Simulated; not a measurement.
# Zn12Y4, PBEsol: a self-consistent calculation at fixed positions

Program: an electronic-structure code (development build), plane waves with its own PAW datasets. The cell is strained, with displaced atoms. It was generated, and needn't be a real material.

## Input

Lengths are in Å, energies in eV and positions fractional. Keys for the starting density, mixing and convergence are left out.

```yaml
crystal:
  lattice:
    - [6.370958, -0.12163, -0.097252]
    - [-0.080087, 4.430639, 0.082036]
    - [-0.146982, 0.1883, 10.393134]
  atoms:
    - { symbol: Zn, position: [0.219934, 0.243229, 0.047835] }
    - { symbol: Zn, position: [0.292294, 0.766616, 0.554768] }
    - { symbol: Zn, position: [0.699071, 0.252742, 0.447785] }
    - { symbol: Zn, position: [0.777426, 0.745421, 0.955455] }
    - { symbol: Zn, position: [0.549638, 0.249191, 0.898335] }
    - { symbol: Zn, position: [0.970525, 0.745042, 0.388438] }
    - { symbol: Zn, position: [0.032128, 0.229494, 0.598135] }
    - { symbol: Zn, position: [0.470881, 0.77605, 0.097471] }
    - { symbol: "Y", position: [0.266931, 0.250353, 0.335805] }
    - { symbol: "Y", position: [0.246615, 0.746283, 0.841759] }
    - { symbol: "Y", position: [0.772078, 0.248303, 0.155163] }
    - { symbol: "Y", position: [0.73675, 0.750231, 0.658377] }
    - { symbol: Zn, position: [0.899377, 0.251761, 0.858702] }
    - { symbol: Zn, position: [0.575353, 0.719186, 0.36272] }
    - { symbol: Zn, position: [0.426946, 0.239426, 0.64645] }
    - { symbol: Zn, position: [0.088973, 0.749674, 0.145786] }
kpoints:
  mp_grid: { grid: [3, 4, 2], shift: [0.0, 0.0, 0.0] }
magnetization:
  spin_polarized: false
scf:
  occupations: { method: fermi_dirac, width: 0.0114 }
  lower_state_search: "off"
hamiltonian:
  pseudopotentials: { kind: paw }
  xc: pbesol
basis:
  ecutwfc: 420
```

## Result

- Free energy: -54556.1330 eV per cell, -3409.7583 eV per atom (its zero depends on the PAW datasets)
- Energy extrapolated to zero smearing: -54556.1295 eV per cell
- Valence electrons: 188
- k-points at the start of the run: 14
- Spin: not polarised

Electrons near each atom are the smooth valence density's integral over a sphere (radii in Å: Zn 1.40, Y 1.40). The spheres may overlap, only waves up to 11 Å⁻¹ are summed, and the values aren't ionic charges.

| Atom | Electrons |
|---|---|
| Zn 1 | 11.40 |
| Zn 2 | 11.40 |
| Zn 3 | 11.43 |
| Zn 4 | 11.47 |
| Zn 5 | 11.48 |
| Zn 6 | 11.31 |
| Zn 7 | 11.29 |
| Zn 8 | 11.38 |
| Y 9 | 8.90 |
| Y 10 | 8.85 |
| Y 11 | 8.87 |
| Y 12 | 8.89 |
| Zn 13 | 11.44 |
| Zn 14 | 11.44 |
| Zn 15 | 11.42 |
| Zn 16 | 11.42 |

Long-wave Fourier components of the smooth valence density, as its integral over the cell times exp(-iG·r), in electrons:

| h k l | d, Å | Re | Im |
|---|---|---|---|
| 0 0 1 | 10.385 | 1.10 | -0.46 |
| 1 0 0 | 6.366 | -3.82 | 1.80 |
| 1 0 -1 | 5.497 | 2.82 | 3.76 |
| 1 0 1 | 5.360 | -1.23 | -0.68 |
| 0 0 2 | 5.192 | 22.9 | -0.02 |
| 0 1 0 | 4.426 | 2.18 | -0.27 |
| 0 1 1 | 4.125 | 18.5 | 1.70 |
| 1 0 -2 | 4.081 | 21.4 | 2.77 |
| 0 1 -1 | 4.020 | -17.4 | -2.17 |
| 1 0 2 | 3.969 | -26.5 | 0.43 |
| 1 -1 0 | 3.698 | -2.47 | -3.47 |
| 1 1 0 | 3.574 | 2.69 | -2.92 |
| 1 -1 -1 | 3.536 | 1.37 | 3.56 |
| 0 0 3 | 3.462 | 3.56 | 0.16 |

This state isn't known to be the ground state.
